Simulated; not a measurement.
# KDyS2, r2SCAN +U: a self-consistent calculation at fixed positions

Program: an electronic-structure code (development build), plane waves with its own PAW datasets. The cell is strained, with displaced atoms. It was generated, and needn't be a real material.

## Input

Lengths are in Å, energies in eV and positions fractional. Keys for the starting density, mixing and convergence are left out.

```yaml
crystal:
  lattice:
    - [2.027959, 3.542206, 0.000183]
    - [-2.032704, 3.544946, 0.012837]
    - [-2.054024, 1.196164, 7.390783]
  atoms:
    - { symbol: K, position: [0.970992, 0.016533, 0.991732] }
    - { symbol: Dy, position: [0.537695, 0.957624, 0.48988], spin: 5.0 }
    - { symbol: S, position: [0.198839, 0.625809, 0.699192] }
    - { symbol: S, position: [0.755165, 0.478502, 0.267718] }
kpoints:
  mp_grid: { grid: [5, 5, 3], shift: [0.0, 0.0, 0.5] }
magnetization:
  spin_polarized: true
scf:
  occupations: { method: fermi_dirac }
hamiltonian:
  pseudopotentials: { kind: paw }
  xc: r2scan
  hubbard:
    projectors: all-electron-ortho-atomic
    sites: [{ species: Dy, l: f, u_eff: 3.16 }]
basis:
  ecutwfc: 500
```

## Result

- Free energy: -13980.3213 eV per cell, -3495.0803 eV per atom (its zero depends on the PAW datasets)
- Energy extrapolated to zero smearing: -13980.3213 eV per cell
- Valence electrons: 41
- k-points at the start of the run: 38
- Spin: collinear
- Total spin moment of the cell: about 5.0 μB

Electrons near each atom are the smooth valence density's integral over a sphere (radii in Å: K 1.40, Dy 1.40, S 1.32). The spheres may overlap, only waves up to 11 Å⁻¹ are summed, and the values aren't ionic charges. The spin moments are the program's own, from other spheres that don't overlap.

| Atom | Electrons | Spin moment, μB |
|---|---|---|
| K 1 | 7.87 | 0.00 |
| Dy 2 | 17.61 | 4.99 |
| S 3 | 5.42 | -0.02 |
| S 4 | 5.37 | -0.02 |

Eigenvalues of the Hubbard occupation matrices (spin up; spin down):

- Dy 2 4f: 1.00 1.00 1.00 1.00 1.00 1.00 1.00; 0.00 0.01 0.01 0.02 0.03 1.00 1.00

Long-wave Fourier components of the smooth valence density, as the integral over the cell of the density times exp(-iG·r), in electrons:

| h k l | d, Å | Re | Im |
|---|---|---|---|
| 0 0 1 | 7.382 | -12.3 | -0.99 |
| 0 0 2 | 3.691 | 13.5 | 1.04 |
| 1 1 0 | 3.497 | -6.09 | -0.31 |
| 0 1 1 | 3.485 | -8.89 | -4.38 |
| 1 0 0 | 3.476 | -6.48 | 4.42 |
| 1 1 1 | 3.379 | 12.5 | 2.50 |
| 1 0 -1 | 3.359 | 11.9 | -3.53 |
| 0 1 0 | 3.352 | 13.0 | 4.85 |
| 0 1 2 | 2.983 | 21.9 | 4.11 |
| 1 1 -1 | 2.980 | 21.9 | -1.63 |
| 1 0 1 | 2.966 | 21.8 | 0.25 |
| 1 1 2 | 2.772 | -6.30 | -0.99 |
| 1 0 -2 | 2.761 | -5.11 | 4.50 |
| 0 1 -1 | 2.749 | -4.29 | -4.32 |

This state isn't known to be the ground state. An open f shell has many self-consistent states, and a run often ends in a higher one.
